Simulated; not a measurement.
# P8Te6, RPBE: a self-consistent calculation at fixed positions

Program: an electronic-structure code (development build), plane waves with its own PAW datasets. The cell is a known structure type with other elements put in, at an estimated volume. It was generated, and needn't be a real material.

## Input

Lengths are in Å, energies in eV and positions fractional. Keys for the starting density, mixing and convergence are left out.

```yaml
crystal:
  lattice:
    - [-4.413224, 4.413224, 4.413224]
    - [4.413224, -4.413224, 4.413224]
    - [4.413224, 4.413224, -4.413224]
  atoms:
    - { symbol: P, position: [0.166, 0.166, 0.166] }
    - { symbol: P, position: [0.834, 0.5, 0.0] }
    - { symbol: P, position: [0.5, 0.0, 0.334] }
    - { symbol: P, position: [0.0, 0.834, 0.5] }
    - { symbol: P, position: [0.334, 0.5, 0.0] }
    - { symbol: P, position: [0.666, 0.666, 0.666] }
    - { symbol: P, position: [0.0, 0.334, 0.5] }
    - { symbol: P, position: [0.5, 0.0, 0.834] }
    - { symbol: Te, position: [0.25, 0.625, 0.375] }
    - { symbol: Te, position: [0.375, 0.25, 0.625] }
    - { symbol: Te, position: [0.75, 0.875, 0.125] }
    - { symbol: Te, position: [0.125, 0.75, 0.875] }
    - { symbol: Te, position: [0.625, 0.375, 0.25] }
    - { symbol: Te, position: [0.875, 0.125, 0.75] }
kpoints:
  mp_grid: { grid: [3, 3, 3], shift: [0.5, 0.5, 0.5] }
magnetization:
  spin_polarized: false
scf:
  occupations: { method: fermi_dirac }
  lower_state_search: "off"
hamiltonian:
  pseudopotentials: { kind: paw }
  xc: rpbe
basis:
  ecutwfc: 420
```

## Result

- Free energy: -47994.8745 eV per cell, -3428.2053 eV per atom (its zero depends on the PAW datasets)
- Energy extrapolated to zero smearing: -47994.7584 eV per cell
- Valence electrons: 136
- k-points at the start of the run: 4
- Spin: not polarised

Electrons near each atom are the smooth valence density's integral over a sphere (radii in Å: P 1.39, Te 1.40). The spheres may overlap, only waves up to 11 Å⁻¹ are summed, and the values aren't ionic charges.

| Atom | Electrons |
|---|---|
| P 1 | 4.02 |
| P 2 | 4.02 |
| P 3 | 4.02 |
| P 4 | 4.02 |
| P 5 | 4.02 |
| P 6 | 4.02 |
| P 7 | 4.02 |
| P 8 | 4.02 |
| Te 9 | 13.83 |
| Te 10 | 13.83 |
| Te 11 | 13.83 |
| Te 12 | 13.83 |
| Te 13 | 13.83 |
| Te 14 | 13.83 |

Long-wave Fourier components of the smooth valence density, as its integral over the cell times exp(-iG·r), in electrons:

| h k l | d, Å | Re | Im |
|---|---|---|---|
| 0 1 -2 | 3.603 | 14.3 | 26.1 |
| 0 2 -1 | 3.603 | -14.3 | 26.1 |
| 1 0 1 | 3.603 | 14.3 | 26.1 |
| 1 0 -2 | 3.603 | -14.3 | -26.1 |
| 1 1 0 | 3.603 | 14.3 | 26.1 |
| 0 1 1 | 3.603 | 14.3 | 26.1 |
| 1 1 -2 | 3.603 | -14.3 | -26.1 |
| 1 -2 0 | 3.603 | 14.3 | 26.1 |
| 1 -2 1 | 3.603 | -14.3 | -26.1 |
| 2 0 -1 | 3.603 | 14.3 | -26.1 |
| 2 -1 0 | 3.603 | -14.3 | 26.1 |
| 2 -1 -1 | 3.603 | -14.3 | 26.1 |
| 0 0 2 | 3.121 | -15.5 | 0.00 |
| 0 2 0 | 3.121 | -15.5 | 0.00 |

This state isn't known to be the ground state.
